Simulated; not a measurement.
# Ni2O4, a composed functional: a self-consistent calculation at fixed positions

Program: an electronic-structure code (development build), plane waves with its own PAW datasets. The cell is a known structure type with other elements put in, at an estimated volume. It was generated, and needn't be a real material.

## Input

Lengths are in Å, energies in eV and positions fractional. Keys for the starting density, mixing and convergence are left out.

```yaml
crystal:
  lattice:
    - [4.393599, 0.0, 0.0]
    - [0.0, 4.393599, 0.0]
    - [0.0, 0.0, 3.037619]
  atoms:
    - { symbol: Ni, position: [0.0, 0.0, 0.0], spin: 2.0 }
    - { symbol: Ni, position: [0.5, 0.5, 0.5], spin: 2.0 }
    - { symbol: O, position: [0.3056, 0.3056, 0.0], spin: 0.0 }
    - { symbol: O, position: [0.1944, 0.8056, 0.5], spin: 0.0 }
    - { symbol: O, position: [0.6944, 0.6944, 0.0], spin: 0.0 }
    - { symbol: O, position: [0.8056, 0.1944, 0.5], spin: 0.0 }
kpoints:
  mp_grid: { grid: [4, 4, 6], shift: [0, 0, 0] }
magnetization:
  spin_polarized: true
scf:
  occupations: { method: fermi_dirac, width: 0.1014 }
hamiltonian:
  pseudopotentials: { kind: paw }
  xc: { preset: r2scan0, exx: 0.357 }
basis:
  ecutwfc: 500
```

## Result

- Free energy: -13948.1518 eV per cell, -2324.6920 eV per atom (its zero depends on the PAW datasets)
- Energy extrapolated to zero smearing: -13948.1512 eV per cell
- Valence electrons: 60
- k-points at the start of the run: 24
- Spin: collinear
- Total spin moment of the cell: about 0.0 μB

Electrons near each atom are the smooth valence density's integral over a sphere (radii in Å: Ni 1.38, O 0.95). The spheres may overlap, only waves up to 11 Å⁻¹ are summed, and the values aren't ionic charges. The spin moments are the program's own, from other spheres that don't overlap.

| Atom | Electrons | Spin moment, μB |
|---|---|---|
| Ni 1 | 18.41 | 1.30 |
| Ni 2 | 18.44 | 1.41 |
| O 3 | 5.53 | -0.79 |
| O 4 | 5.66 | -0.45 |
| O 5 | 5.53 | -0.79 |
| O 6 | 5.63 | -0.55 |

Long-wave Fourier components of the smooth valence density, as the integral over the cell of the density times exp(-iG·r), in electrons:

| h k l | d, Å | Re | Im |
|---|---|---|---|
| 0 1 0 | 4.394 | 0.06 | 0.03 |
| 1 0 0 | 4.394 | 0.06 | -0.03 |
| 1 1 0 | 3.107 | 29.4 | 0.00 |
| 1 -1 0 | 3.107 | 29.2 | -0.03 |
| 0 0 1 | 3.038 | -0.45 | 0.00 |
| 0 1 1 | 2.499 | 19.1 | 0.02 |
| 0 1 -1 | 2.499 | 19.1 | 0.02 |
| 1 0 1 | 2.499 | 19.1 | -0.02 |
| 1 0 -1 | 2.499 | 19.1 | -0.02 |
| 0 2 0 | 2.197 | 12.1 | 0.06 |
| 2 0 0 | 2.197 | 12.1 | -0.06 |
| 1 1 1 | 2.172 | -11.5 | 0.00 |
| 1 1 -1 | 2.172 | -11.5 | 0.00 |
| 1 -1 1 | 2.172 | 11.8 | 0.01 |

A later search on this cell and these settings reached a state 209 meV per atom lower, so the state above isn't the ground state.
